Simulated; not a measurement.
# CuO2Ca2Br2Au, BLYP +U: a self-consistent calculation at fixed positions

Program: an electronic-structure code (development build), plane waves with its own PAW datasets. The cell is a crystal's, with a point defect. It was generated, and needn't be a real material.

## Input

Lengths are in Å, energies in eV and positions fractional. Keys for the starting density, mixing and convergence are left out.

```yaml
crystal:
  lattice:
    - [-0.033579, 3.947017, -0.018491]
    - [3.957922, -0.033579, -0.016393]
    - [1.99869, 1.997909, -8.905061]
  atoms:
    - { symbol: Cu, position: [0.998821, 0.995133, 0.007059] }
    - { symbol: O, position: [0.50736, 0.002579, 0.996326] }
    - { symbol: O, position: [0.00243, 0.499191, 0.001082] }
    - { symbol: Ca, position: [0.407056, 0.399656, 0.184283] }
    - { symbol: Ca, position: [0.580699, 0.593407, 0.816818] }
    - { symbol: Br, position: [0.174031, 0.169224, 0.65429] }
    - { symbol: Br, position: [0.830771, 0.836837, 0.341665] }
    - { symbol: Au, position: [0.813924, 0.248673, 0.507172] }
kpoints:
  mp_grid: { grid: [5, 5, 2], shift: [0.0, 0.0, 0.5] }
magnetization:
  spin_polarized: false
scf:
  occupations: { method: fermi_dirac }
  lower_state_search: "off"
hamiltonian:
  pseudopotentials: { kind: paw }
  xc: blyp
  hubbard:
    projectors: all-electron-ortho-atomic
    sites: [{ species: Cu, l: d, u_eff: 4.18 }]
basis:
  ecutwfc: 420
```

## Result

- Free energy: -30186.5634 eV per cell, -3773.3204 eV per atom (its zero depends on the PAW datasets)
- Energy extrapolated to zero smearing: -30186.5246 eV per cell
- Valence electrons: 84
- k-points at the start of the run: 25
- Spin: not polarised

Electrons near each atom are the smooth valence density's integral over a sphere (radii in Å: Cu 1.40, O 0.95, Ca 1.40, Br 1.40, Au 1.40). The spheres may overlap, only waves up to 11 Å⁻¹ are summed, and the values aren't ionic charges.

| Atom | Electrons |
|---|---|
| Cu 1 | 19.11 |
| O 2 | 5.65 |
| O 3 | 5.65 |
| Ca 4 | 8.45 |
| Ca 5 | 8.44 |
| Br 6 | 6.62 |
| Br 7 | 6.35 |
| Au 8 | 18.34 |

Eigenvalues of the Hubbard occupation matrices (for one spin):

- Cu 1 3d: 0.88 0.97 0.99 0.99 1.00

Long-wave Fourier components of the smooth valence density, as its integral over the cell times exp(-iG·r), in electrons:

| h k l | d, Å | Re | Im |
|---|---|---|---|
| 0 0 1 | 8.887 | 12.7 | -0.03 |
| 0 0 2 | 4.444 | 29.1 | -2.66 |
| 0 1 1 | 3.870 | 8.63 | 13.6 |
| 1 0 1 | 3.860 | 2.76 | -13.6 |
| 0 1 0 | 3.856 | 9.20 | -13.9 |
| 1 0 0 | 3.845 | 13.9 | 12.7 |
| 0 1 2 | 3.304 | 8.96 | -13.3 |
| 1 0 2 | 3.299 | 16.7 | 9.80 |
| 0 1 -1 | 3.278 | 10.1 | 13.7 |
| 1 0 -1 | 3.270 | 5.63 | -10.5 |
| 0 0 3 | 2.962 | 6.76 | 0.20 |
| 1 -1 0 | 2.819 | 11.0 | 4.53 |
| 1 1 1 | 2.771 | 11.0 | 5.29 |
| 1 -1 1 | 2.687 | 16.1 | -5.45 |

This state isn't known to be the ground state.
